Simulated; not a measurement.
# SnS2, PBE: a self-consistent calculation at fixed positions

Program: an electronic-structure code (development build), plane waves with its own PAW datasets. The cell is strained, with displaced atoms. It was generated, and needn't be a real material.

## Input

Lengths are in Å, energies in eV and positions fractional. Keys for the starting density, mixing and convergence are left out.

```yaml
crystal:
  lattice:
    - [3.604738, 0.007562, -0.004394]
    - [-1.79582, 3.179235, -0.004903]
    - [-0.006709, -0.012518, 5.558808]
  atoms:
    - { symbol: Sn, position: [0.067853, 0.106583, 0.008209] }
    - { symbol: S, position: [0.603006, 0.30736, 0.255632] }
    - { symbol: S, position: [0.324919, 0.741208, 0.672735] }
kpoints:
  mp_grid: { grid: [6, 6, 3], shift: [0.0, 0.0, 0.5] }
magnetization:
  spin_polarized: false
scf:
  occupations: { method: fermi_dirac, width: 0.0592 }
  lower_state_search: "off"
hamiltonian:
  pseudopotentials: { kind: paw }
  xc: pbe
basis:
  ecutwfc: 420
```

## Result

- Free energy: -7827.9667 eV per cell, -2609.3222 eV per atom (its zero depends on the PAW datasets)
- Energy extrapolated to zero smearing: -7827.9649 eV per cell
- Valence electrons: 26
- k-points at the start of the run: 56
- Spin: not polarised

Electrons near each atom are the smooth valence density's integral over a sphere (radii in Å: Sn 1.40, S 1.32). The spheres may overlap, only waves up to 11 Å⁻¹ are summed, and the values aren't ionic charges.

| Atom | Electrons |
|---|---|
| Sn 1 | 12.34 |
| S 2 | 5.48 |
| S 3 | 5.13 |

Long-wave Fourier components of the smooth valence density, as its integral over the cell times exp(-iG·r), in electrons:

| h k l | d, Å | Re | Im |
|---|---|---|---|
| 0 0 1 | 5.559 | 9.09 | -1.02 |
| 0 1 0 | 3.183 | 5.48 | -5.10 |
| 1 0 0 | 3.142 | 4.07 | -4.25 |
| 1 -1 0 | 3.131 | 4.91 | 0.69 |
| 0 0 2 | 2.779 | 3.89 | -2.53 |
| 0 1 -1 | 2.768 | 10.3 | -6.02 |
| 0 1 1 | 2.757 | 1.65 | -5.27 |
| 1 0 -1 | 2.741 | 4.33 | -2.81 |
| 1 0 1 | 2.731 | 10.1 | -1.64 |
| 1 -1 1 | 2.728 | 5.04 | -0.10 |
| 1 -1 -1 | 2.728 | 11.1 | 2.76 |
| 0 1 -2 | 2.098 | 4.35 | -2.66 |
| 0 1 2 | 2.089 | 5.02 | -3.51 |
| 1 0 -2 | 2.086 | 7.02 | -2.19 |

This state isn't known to be the ground state.
